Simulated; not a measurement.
# GaBa2O6Er, PBE: a self-consistent calculation at fixed positions

Program: an electronic-structure code (development build), plane waves with its own PAW datasets. The cell is a known structure type with other elements put in, at an estimated volume. It was generated, and needn't be a real material.

## Input

Lengths are in Å, energies in eV and positions fractional. Keys for the starting density, mixing and convergence are left out.

```yaml
crystal:
  lattice:
    - [0.0, 4.14643733, 4.14643733]
    - [4.14643733, 0.0, 4.14643733]
    - [4.14643733, 4.14643733, 0.0]
  atoms:
    - { symbol: Ga, position: [0.0, 0.0, 0.0] }
    - { symbol: Ba, position: [0.25, 0.25, 0.25] }
    - { symbol: Ba, position: [0.75, 0.75, 0.75] }
    - { symbol: O, position: [0.765, 0.235, 0.235] }
    - { symbol: O, position: [0.235, 0.765, 0.235] }
    - { symbol: O, position: [0.235, 0.765, 0.765] }
    - { symbol: O, position: [0.765, 0.235, 0.765] }
    - { symbol: O, position: [0.235, 0.235, 0.765] }
    - { symbol: O, position: [0.765, 0.765, 0.235] }
    - { symbol: Er, position: [0.5, 0.5, 0.5], spin: 3.0 }
kpoints:
  mp_grid: { grid: [4, 4, 4], shift: [0.0, 0.0, 0.0] }
magnetization:
  spin_polarized: true
scf:
  occupations: { method: fermi_dirac, width: 0.0278 }
hamiltonian:
  pseudopotentials: { kind: paw }
  xc: pbe
basis:
  ecutwfc: 420
```

## Result

- Free energy: -31182.2381 eV per cell, -3118.2238 eV per atom (its zero depends on the PAW datasets)
- Energy extrapolated to zero smearing: -31182.2311 eV per cell
- Valence electrons: 91
- k-points at the start of the run: 36 (the crystal's symmetry wasn't imposed)
- Spin: collinear
- Total spin moment of the cell: about 5.0 μB

Electrons near each atom are the smooth valence density's integral over a sphere (radii in Å: Ga 1.40, Ba 1.40, O 0.95, Er 1.40). The spheres may overlap, only waves up to 11 Å⁻¹ are summed, and the values aren't ionic charges. The spin moments are the program's own, from other spheres that don't overlap.

| Atom | Electrons | Spin moment, μB |
|---|---|---|
| Ga 1 | 13.17 | 0.01 |
| Ba 2 | 7.38 | -0.01 |
| Ba 3 | 7.38 | -0.01 |
| O 4 | 5.63 | 0.29 |
| O 5 | 5.63 | 0.29 |
| O 6 | 5.63 | 0.29 |
| O 7 | 5.63 | 0.29 |
| O 8 | 5.63 | 0.29 |
| O 9 | 5.63 | 0.29 |
| Er 10 | 20.22 | 3.07 |

Long-wave Fourier components of the smooth valence density, as its integral over the cell times exp(-iG·r), in electrons:

| h k l | d, Å | Re | Im |
|---|---|---|---|
| 0 0 1 | 4.788 | -4.09 | 0.00 |
| 0 1 0 | 4.788 | -4.09 | 0.00 |
| 1 0 0 | 4.788 | -4.09 | 0.00 |
| 1 1 1 | 4.788 | -4.09 | 0.00 |
| 0 1 1 | 4.146 | 27.2 | 0.00 |
| 1 0 1 | 4.146 | 27.2 | 0.00 |
| 1 1 0 | 4.146 | 27.2 | 0.00 |
| 0 1 -1 | 2.932 | 21.0 | 0.00 |
| 1 0 -1 | 2.932 | 21.0 | 0.00 |
| 1 1 2 | 2.932 | 21.0 | 0.00 |
| 1 2 1 | 2.932 | 21.0 | 0.00 |
| 1 -1 0 | 2.932 | 21.0 | 0.00 |
| 2 1 1 | 2.932 | 21.0 | 0.00 |
| 0 1 2 | 2.500 | -5.15 | 0.00 |

This state isn't known to be the ground state. An open f shell has many self-consistent states, and a run often ends in a higher one.
